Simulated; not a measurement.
# Ge2Dy2, BLYP +U with spin-orbit coupling: a self-consistent calculation at fixed positions

Program: an electronic-structure code (development build), plane waves with its own PAW datasets. The cell is a known structure type with other elements put in, at an estimated volume. It was generated, and needn't be a real material.

## Input

Lengths are in Å, energies in eV and positions fractional. Keys for the starting density, mixing and convergence are left out.

```yaml
crystal:
  lattice:
    - [4.302814, 5.360437, 0.0]
    - [4.302814, -5.360437, 0.0]
    - [0.0, 0.0, -7.876757]
  atoms:
    - { symbol: Ge, position: [0.41, 0.59, 0.75] }
    - { symbol: Ge, position: [0.59, 0.41, 0.25] }
    - { symbol: Dy, position: [0.1418, 0.8582, 0.75] }
    - { symbol: Dy, position: [0.8582, 0.1418, 0.25] }
kpoints:
  mp_grid: { grid: [3, 3, 3], shift: [0.0, 0.0, 0.0] }
magnetization:
  noncollinear: true
  spin_orbit: true
scf:
  occupations: { method: fermi_dirac }
hamiltonian:
  pseudopotentials: { kind: paw_fr }
  xc: blyp
  hubbard:
    projectors: all-electron-ortho-atomic
    sites: [{ species: Dy, l: f, u_eff: 6.05 }]
basis:
  ecutwfc: 420
```

## Result

- Free energy: -29878.2789 eV per cell, -7469.5697 eV per atom (its zero depends on the PAW datasets)
- Energy extrapolated to zero smearing: -29878.1366 eV per cell
- Valence electrons: 68
- k-points at the start of the run: 8
- Spin: spinor wavefunctions, with every site's spin moment under 0.01 μB

Electrons near each atom are the smooth valence density's integral over a sphere (radii in Å: Ge 1.40, Dy 1.40). The spheres may overlap, only waves up to 11 Å⁻¹ are summed, and the values aren't ionic charges.

| Atom | Electrons |
|---|---|
| Ge 1 | 12.48 |
| Ge 2 | 12.48 |
| Dy 3 | 17.83 |
| Dy 4 | 17.83 |

Eigenvalues of the Hubbard occupation matrices (spin and orbital together):

- Dy 3 4f: 0.00 0.00 0.00 0.00 0.99 0.99 1.00 1.00 1.00 1.00 1.00 1.00 1.00 1.00
- Dy 4 4f: 0.00 0.00 0.00 0.00 0.99 0.99 1.00 1.00 1.00 1.00 1.00 1.00 1.00 1.00

Long-wave Fourier components of the smooth valence density, as its integral over the cell times exp(-iG·r), in electrons:

| h k l | d, Å | Re | Im |
|---|---|---|---|
| 0 1 0 | 6.711 | 0.29 | 0.00 |
| 1 0 0 | 6.711 | 0.29 | 0.00 |
| 1 -1 0 | 5.360 | 3.39 | 0.00 |
| 0 1 1 | 5.108 | -38.5 | 0.00 |
| 0 1 -1 | 5.108 | 38.5 | 0.00 |
| 1 0 1 | 5.108 | 38.5 | 0.00 |
| 1 0 -1 | 5.108 | -38.5 | 0.00 |
| 1 -1 1 | 4.432 | 9.54 | 0.00 |
| 1 -1 -1 | 4.432 | -9.54 | 0.00 |
| 1 1 0 | 4.303 | 53.7 | 0.00 |
| 0 0 2 | 3.938 | -52.0 | 0.00 |
| 0 1 2 | 3.397 | -0.11 | 0.00 |
| 0 1 -2 | 3.397 | -0.11 | 0.00 |
| 1 0 2 | 3.397 | -0.11 | 0.00 |

This state isn't known to be the ground state. An open f shell has many self-consistent states, and a run often ends in a higher one.
